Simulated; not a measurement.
# Sn2Se4, PBE: a self-consistent calculation at fixed positions

Program: an electronic-structure code (development build), plane waves with its own PAW datasets. The cell is strained, with displaced atoms. It was generated, and needn't be a real material.

## Input

Lengths are in Å, energies in eV and positions fractional. Keys for the starting density, mixing and convergence are left out.

```yaml
crystal:
  lattice:
    - [5.780832, 3.286319, -0.039708]
    - [-2.013385, 3.436039, 0.069723]
    - [3.809035, 0.003883, 6.030438]
  atoms:
    - { symbol: Sn, position: [0.000752, 0.958289, 0.987693] }
    - { symbol: Sn, position: [0.52242, 0.527313, 0.006822] }
    - { symbol: Se, position: [0.073145, 0.523825, 0.27342] }
    - { symbol: Se, position: [0.508116, 0.150425, 0.261632] }
    - { symbol: Se, position: [0.438853, 0.852625, 0.743107] }
    - { symbol: Se, position: [0.932262, 0.335966, 0.764366] }
kpoints:
  mp_grid: { grid: [3, 5, 3], shift: [0.0, 0.5, 0.0] }
magnetization:
  spin_polarized: false
scf:
  occupations: { method: fermi_dirac }
  lower_state_search: "off"
hamiltonian:
  pseudopotentials: { kind: paw }
  xc: pbe
basis:
  ecutwfc: 420
```

## Result

- Free energy: -33925.6758 eV per cell, -5654.2793 eV per atom (its zero depends on the PAW datasets)
- Energy extrapolated to zero smearing: -33925.6598 eV per cell
- Valence electrons: 92
- k-points at the start of the run: 23
- Spin: not polarised

Electrons near each atom are the smooth valence density's integral over a sphere (radii in Å: Sn 1.40, Se 1.40). The spheres may overlap, only waves up to 11 Å⁻¹ are summed, and the values aren't ionic charges.

| Atom | Electrons |
|---|---|
| Sn 1 | 12.16 |
| Sn 2 | 12.30 |
| Se 3 | 14.88 |
| Se 4 | 14.99 |
| Se 5 | 14.95 |
| Se 6 | 15.09 |

Long-wave Fourier components of the smooth valence density, as its integral over the cell times exp(-iG·r), in electrons:

| h k l | d, Å | Re | Im |
|---|---|---|---|
| 0 0 1 | 6.082 | 21.1 | 0.46 |
| 1 0 0 | 5.863 | -1.60 | -3.51 |
| 1 0 1 | 5.806 | -4.96 | 5.77 |
| 0 1 0 | 3.824 | -4.10 | -4.82 |
| 0 1 -1 | 3.743 | 7.74 | -3.88 |
| 1 0 -1 | 3.480 | 5.76 | 0.51 |
| 1 0 2 | 3.444 | 2.14 | 11.7 |
| 1 -1 1 | 3.434 | 1.14 | -2.62 |
| 1 1 0 | 3.396 | -3.22 | -6.86 |
| 2 0 1 | 3.324 | -11.6 | -2.79 |
| 0 0 2 | 3.041 | -26.7 | 6.32 |
| 1 -1 0 | 3.039 | -19.8 | 4.80 |
| 1 1 1 | 2.997 | 53.4 | 8.41 |
| 1 -1 2 | 2.944 | 49.9 | -12.4 |

This state isn't known to be the ground state.
